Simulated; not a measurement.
# HoTe, a composed functional: a self-consistent calculation at fixed positions

Program: an electronic-structure code (development build), plane waves with its own PAW datasets. The cell is a known structure type with other elements put in, then strained and with its atoms displaced. It was generated, and needn't be a real material.

## Input

Lengths are in Å, energies in eV and positions fractional. Keys for the starting density, mixing and convergence are left out.

```yaml
crystal:
  lattice:
    - [0.008331, 3.110871, 3.124123]
    - [3.127737, 0.022257, 3.110197]
    - [3.109463, 3.078672, 0.040531]
  atoms:
    - { symbol: Ho, position: [0.992104, 0.024917, 0.980919] }
    - { symbol: Te, position: [0.463849, 0.53164, 0.521458] }
kpoints:
  mp_grid: { grid: [5, 5, 5], shift: [0.0, 0.5, 0.0] }
magnetization:
  spin_polarized: false
scf:
  occupations: { method: fermi_dirac }
  lower_state_search: "off"
hamiltonian:
  pseudopotentials: { kind: paw }
  xc:
    exchange: { pbe: { weight: 1.0, kappa: 0.941, mu: 0.2212 } }
    correlation: lda
basis:
  ecutwfc: 420
```

## Result

- Free energy: -18446.7938 eV per cell, -9223.3969 eV per atom (its zero depends on the PAW datasets)
- Energy extrapolated to zero smearing: -18446.4500 eV per cell
- Valence electrons: 37
- k-points at the start of the run: 63
- Spin: not polarised

Electrons near each atom are the smooth valence density's integral over a sphere (radii in Å: Ho 1.40, Te 1.40). The spheres may overlap, only waves up to 11 Å⁻¹ are summed, and the values aren't ionic charges.

| Atom | Electrons |
|---|---|
| Ho 1 | 19.02 |
| Te 2 | 14.39 |

Long-wave Fourier components of the smooth valence density, as its integral over the cell times exp(-iG·r), in electrons:

| h k l | d, Å | Re | Im |
|---|---|---|---|
| 1 1 1 | 3.605 | 4.32 | 1.37 |
| 1 0 0 | 3.592 | 4.52 | -1.72 |
| 0 1 0 | 3.570 | 4.29 | -0.21 |
| 0 0 1 | 3.542 | 4.25 | 3.28 |
| 0 1 1 | 3.114 | 23.3 | -3.72 |
| 1 1 0 | 3.096 | 23.6 | -1.21 |
| 1 0 1 | 3.083 | 23.4 | 3.24 |
| 1 2 1 | 2.205 | 16.9 | -3.55 |
| 2 1 1 | 2.204 | 17.3 | 1.48 |
| 1 -1 0 | 2.195 | 16.4 | 4.93 |
| 1 1 2 | 2.188 | 16.9 | -0.21 |
| 1 0 -1 | 2.186 | 16.7 | 1.63 |
| 0 1 -1 | 2.166 | 16.6 | -3.26 |
| 1 2 2 | 1.881 | 3.91 | 2.09 |

This state isn't known to be the ground state.
